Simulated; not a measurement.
# P2Ir2Ba, a composed functional: a self-consistent calculation at fixed positions

Program: an electronic-structure code (development build), plane waves with its own PAW datasets. The cell is strained, with displaced atoms. It was generated, and needn't be a real material.

## Input

Lengths are in Å, energies in eV and positions fractional. Keys for the starting density, mixing and convergence are left out.

```yaml
crystal:
  lattice:
    - [0.055898, 3.937197, -0.035131]
    - [3.908451, 0.055898, -0.03249]
    - [2.033932, 2.052512, -6.474742]
  atoms:
    - { symbol: P, position: [0.334994, 0.380488, 0.286848] }
    - { symbol: P, position: [0.689365, 0.697517, 0.677465] }
    - { symbol: Ir, position: [0.77044, 0.272283, 0.505686] }
    - { symbol: Ir, position: [0.272809, 0.730353, 0.492376] }
    - { symbol: Ba, position: [0.971571, 0.012468, 0.980955] }
kpoints:
  mp_grid: { grid: [3, 3, 2], shift: [0, 0, 0] }
magnetization:
  spin_polarized: false
scf:
  occupations: { method: fermi_dirac }
hamiltonian:
  pseudopotentials: { kind: paw }
  xc:
    exchange: hjs_pbesol
    correlation: pbesol
    exx: { coeff: 0.336, omega: 0.159 }
basis:
  ecutwfc: 420
```

## Result

The hybrid ran on the mesh above. Its free energy and density were then corrected to a 5×5×3 mesh, by adding the change that a PBEsol run showed between the two meshes.

- Free energy: -31095.7002 eV per cell, -6219.1400 eV per atom (its zero depends on the PAW datasets)
- Valence electrons: 54
- k-points at the start of the run: 10
- Spin: not polarised

Electrons near each atom are the smooth valence density's integral over a sphere (radii in Å: P 1.39, Ir 1.40, Ba 1.40). The spheres may overlap, only waves up to 11 Å⁻¹ are summed, and the values aren't ionic charges.

| Atom | Electrons |
|---|---|
| P 1 | 5.11 |
| P 2 | 5.52 |
| Ir 3 | 16.54 |
| Ir 4 | 16.48 |
| Ba 5 | 7.37 |

Long-wave Fourier components of the smooth valence density, as its integral over the cell times exp(-iG·r), in electrons:

| h k l | d, Å | Re | Im |
|---|---|---|---|
| 0 0 1 | 6.439 | -25.1 | 0.44 |
| 1 0 1 | 3.782 | 0.11 | 1.44 |
| 0 1 1 | 3.755 | 5.76 | 0.61 |
| 1 0 0 | 3.746 | 2.25 | 1.09 |
| 0 1 0 | 3.722 | -1.19 | 0.34 |
| 0 0 2 | 3.220 | 21.6 | 0.43 |
| 1 0 2 | 2.926 | 7.33 | 1.54 |
| 0 1 2 | 2.913 | 1.97 | 0.43 |
| 1 0 -1 | 2.876 | 7.05 | -0.53 |
| 0 1 -1 | 2.867 | 7.49 | -1.66 |
| 1 1 1 | 2.813 | -12.4 | 2.54 |
| 1 -1 0 | 2.734 | -12.3 | 3.52 |
| 1 1 2 | 2.600 | 18.6 | -1.30 |
| 1 1 0 | 2.555 | 17.7 | -1.77 |

This state isn't known to be the ground state.
